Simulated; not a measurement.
# Zn8K4, PBE: a self-consistent calculation at fixed positions

Program: an electronic-structure code (development build), plane waves with its own PAW datasets. The cell is a known structure type with other elements put in, at an estimated volume. It was generated, and needn't be a real material.

## Input

Lengths are in Å, energies in eV and positions fractional. Keys for the starting density, mixing and convergence are left out.

```yaml
crystal:
  lattice:
    - [2.930399, 5.075597, 0.0]
    - [-2.930399, 5.075597, 0.0]
    - [0.0, 0.0, 9.501808]
  atoms:
    - { symbol: Zn, position: [0.0, 0.0, 0.0] }
    - { symbol: Zn, position: [0.0, 0.0, 0.5] }
    - { symbol: Zn, position: [0.833, 0.833, 0.25] }
    - { symbol: Zn, position: [0.167, 0.666, 0.75] }
    - { symbol: Zn, position: [0.334, 0.833, 0.25] }
    - { symbol: Zn, position: [0.167, 0.167, 0.75] }
    - { symbol: Zn, position: [0.833, 0.334, 0.25] }
    - { symbol: Zn, position: [0.666, 0.167, 0.75] }
    - { symbol: K, position: [0.3333, 0.3334, 0.063] }
    - { symbol: K, position: [0.6666, 0.6667, 0.563] }
    - { symbol: K, position: [0.3333, 0.3334, 0.437] }
    - { symbol: K, position: [0.6667, 0.6667, 0.937] }
kpoints:
  mp_grid: { grid: [4, 4, 2], shift: [0.0, 0.0, 0.0] }
magnetization:
  spin_polarized: false
scf:
  occupations: { method: gaussian, width: 0.0366 }
  lower_state_search: "off"
hamiltonian:
  pseudopotentials: { kind: paw }
  xc: pbe
basis:
  ecutwfc: 420
```

## Result

- Free energy: -32702.1281 eV per cell, -2725.1773 eV per atom (its zero depends on the PAW datasets)
- Energy extrapolated to zero smearing: -32702.1245 eV per cell
- Valence electrons: 132
- k-points at the start of the run: 14
- Spin: not polarised

Electrons near each atom are the smooth valence density's integral over a sphere (radii in Å: Zn 1.40, K 1.40). The spheres may overlap, only waves up to 11 Å⁻¹ are summed, and the values aren't ionic charges.

| Atom | Electrons |
|---|---|
| Zn 1 | 11.03 |
| Zn 2 | 11.03 |
| Zn 3 | 11.05 |
| Zn 4 | 11.05 |
| Zn 5 | 11.05 |
| Zn 6 | 11.05 |
| Zn 7 | 11.05 |
| Zn 8 | 11.05 |
| K 9 | 7.85 |
| K 10 | 7.85 |
| K 11 | 7.85 |
| K 12 | 7.85 |

Long-wave Fourier components of the smooth valence density, as its integral over the cell times exp(-iG·r), in electrons:

| h k l | d, Å | Re | Im |
|---|---|---|---|
| 0 1 0 | 5.076 | 17.1 | 0.00 |
| 1 0 0 | 5.076 | 17.1 | 0.00 |
| 1 1 0 | 5.076 | 17.1 | 0.00 |
| 0 0 2 | 4.751 | -21.8 | 0.00 |
| 0 1 1 | 4.477 | 8.68 | 0.00 |
| 0 1 -1 | 4.477 | -8.68 | 0.00 |
| 1 0 1 | 4.477 | 8.68 | 0.00 |
| 1 0 -1 | 4.477 | -8.68 | 0.00 |
| 1 1 1 | 4.477 | -8.68 | 0.00 |
| 1 1 -1 | 4.477 | 8.68 | 0.00 |
| 0 1 2 | 3.469 | 1.32 | 0.00 |
| 0 1 -2 | 3.469 | 1.32 | 0.00 |
| 1 0 2 | 3.469 | 1.32 | 0.00 |
| 1 0 -2 | 3.469 | 1.32 | 0.00 |

This state isn't known to be the ground state.
